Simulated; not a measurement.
# Lu2In2O8, a composed functional: a self-consistent calculation at fixed positions

Program: an electronic-structure code (development build), plane waves with its own PAW datasets. The cell is a known structure type with other elements put in, at an estimated volume. It was generated, and needn't be a real material.

## Input

Lengths are in Å, energies in eV and positions fractional. Keys for the starting density, mixing and convergence are left out.

```yaml
crystal:
  lattice:
    - [-3.506761, 3.506761, 3.142409]
    - [3.506761, -3.506761, 3.142409]
    - [3.506761, 3.506761, -3.142409]
  atoms:
    - { symbol: Lu, position: [0.875, 0.125, 0.75] }
    - { symbol: Lu, position: [0.125, 0.875, 0.25] }
    - { symbol: In, position: [0.625, 0.375, 0.25] }
    - { symbol: In, position: [0.375, 0.625, 0.75] }
    - { symbol: O, position: [0.6322, 0.1989, 0.4333] }
    - { symbol: O, position: [0.1989, 0.2656, 0.5667] }
    - { symbol: O, position: [0.2656, 0.1989, 0.0667] }
    - { symbol: O, position: [0.1989, 0.6322, 0.9333] }
    - { symbol: O, position: [0.3678, 0.8011, 0.5667] }
    - { symbol: O, position: [0.8011, 0.3678, 0.0667] }
    - { symbol: O, position: [0.7344, 0.8011, 0.9333] }
    - { symbol: O, position: [0.8011, 0.7344, 0.4333] }
kpoints:
  mp_grid: { grid: [4, 4, 4], shift: [0.5, 0.5, 0.5] }
magnetization:
  spin_polarized: false
scf:
  occupations: { method: methfessel_paxton, width: 0.2197 }
  lower_state_search: "off"
hamiltonian:
  pseudopotentials: { kind: paw }
  xc:
    exchange: { pbe: { weight: 1.0, kappa: 0.933, mu: 0.2799 } }
    correlation: lda
total_charge: 2
basis:
  ecutwfc: 420
```

## Result

- Free energy: -45858.3275 eV per cell, -3821.5273 eV per atom (its zero depends on the PAW datasets)
- Energy extrapolated to zero smearing: -45858.3242 eV per cell
- Valence electrons: 122
- k-points at the start of the run: 11
- Spin: not polarised

Electrons near each atom are the smooth valence density's integral over a sphere (radii in Å: Lu 1.40, In 1.40, O 0.95). The spheres may overlap, only waves up to 11 Å⁻¹ are summed, and the values aren't ionic charges.

| Atom | Electrons |
|---|---|
| Lu 1 | 22.78 |
| Lu 2 | 22.78 |
| In 3 | 14.43 |
| In 4 | 14.43 |
| O 5 | 5.77 |
| O 6 | 5.77 |
| O 7 | 5.77 |
| O 8 | 5.77 |
| O 9 | 5.77 |
| O 10 | 5.77 |
| O 11 | 5.77 |
| O 12 | 5.77 |

Long-wave Fourier components of the smooth valence density, as its integral over the cell times exp(-iG·r), in electrons:

| h k l | d, Å | Re | Im |
|---|---|---|---|
| 0 1 -1 | 4.681 | -13.9 | 0.00 |
| 1 0 0 | 4.681 | 13.9 | 0.00 |
| 0 1 0 | 4.681 | 13.9 | 0.00 |
| 1 0 -1 | 4.681 | 13.9 | 0.00 |
| 1 -1 1 | 3.507 | -60.2 | 0.00 |
| 1 -1 -1 | 3.507 | 60.2 | 0.00 |
| 1 0 1 | 2.807 | -3.15 | 0.00 |
| 0 1 1 | 2.807 | 3.15 | 0.00 |
| 0 1 -2 | 2.807 | -3.15 | 0.00 |
| 1 0 -2 | 2.807 | -3.15 | 0.00 |
| 1 -2 0 | 2.807 | -3.15 | 0.00 |
| 1 -2 1 | 2.807 | -3.15 | 0.00 |
| 2 -1 0 | 2.807 | -3.15 | 0.00 |
| 2 -1 -1 | 2.807 | 3.15 | 0.00 |

This state isn't known to be the ground state.
